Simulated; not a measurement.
# Li2Zn2SeP, r2SCAN: a self-consistent calculation at fixed positions

Program: an electronic-structure code (development build), plane waves with its own PAW datasets. The cell is a crystal's, with a point defect. It was generated, and needn't be a real material.

## Input

Lengths are in Å, energies in eV and positions fractional. Keys for the starting density, mixing and convergence are left out.

```yaml
crystal:
  lattice:
    - [-2.965737, 6.11892, 2.909151]
    - [3.065211, -0.032652, 3.073929]
    - [3.038303, 3.098615, -0.005743]
  atoms:
    - { symbol: Li, position: [0.382461, 0.14479, 0.744036] }
    - { symbol: Li, position: [0.878245, 0.637218, 0.762495] }
    - { symbol: Zn, position: [0.130448, 0.370444, 0.277242] }
    - { symbol: Zn, position: [0.619174, 0.892677, 0.223851] }
    - { symbol: Se, position: [0.006097, 0.048469, 0.98709] }
    - { symbol: P, position: [0.507378, 0.511285, 0.997805] }
kpoints:
  mp_grid: { grid: [3, 5, 5], shift: [0.0, 0.5, 0.0] }
magnetization:
  spin_polarized: false
scf:
  occupations: { method: fermi_dirac }
  lower_state_search: "off"
hamiltonian:
  pseudopotentials: { kind: paw }
  xc: r2scan
basis:
  ecutwfc: 500
```

## Result

- Free energy: -13301.8455 eV per cell, -2216.9742 eV per atom (its zero depends on the PAW datasets)
- Energy extrapolated to zero smearing: -13301.8135 eV per cell
- Valence electrons: 51
- k-points at the start of the run: 38
- Spin: not polarised

Electrons near each atom are the smooth valence density's integral over a sphere (radii in Å: Li 1.40, Zn 1.40, Se 1.40, P 1.39). The spheres may overlap, only waves up to 11 Å⁻¹ are summed, and the values aren't ionic charges.

| Atom | Electrons |
|---|---|
| Li 1 | 2.67 |
| Li 2 | 2.72 |
| Zn 3 | 11.17 |
| Zn 4 | 11.08 |
| Se 5 | 15.14 |
| P 6 | 4.46 |

Long-wave Fourier components of the smooth valence density, as its integral over the cell times exp(-iG·r), in electrons:

| h k l | d, Å | Re | Im |
|---|---|---|---|
| 1 0 0 | 6.898 | 9.94 | -0.88 |
| 1 0 1 | 3.739 | 7.10 | 3.41 |
| 0 1 0 | 3.716 | 9.85 | -4.55 |
| 0 1 1 | 3.681 | 10.6 | -1.21 |
| 1 -1 0 | 3.576 | 13.6 | 17.5 |
| 0 0 1 | 3.533 | 14.4 | -13.0 |
| 1 1 1 | 3.526 | 14.2 | 10.8 |
| 2 0 0 | 3.449 | 14.5 | -15.2 |
| 2 0 1 | 3.086 | -7.29 | 0.21 |
| 1 1 0 | 3.034 | -8.35 | -2.77 |
| 1 -1 -1 | 3.026 | -7.89 | 0.92 |
| 2 -1 0 | 2.817 | 10.3 | 0.87 |
| 2 1 1 | 2.783 | 10.3 | -4.86 |
| 1 0 -1 | 2.766 | 7.47 | 0.52 |

This state isn't known to be the ground state.
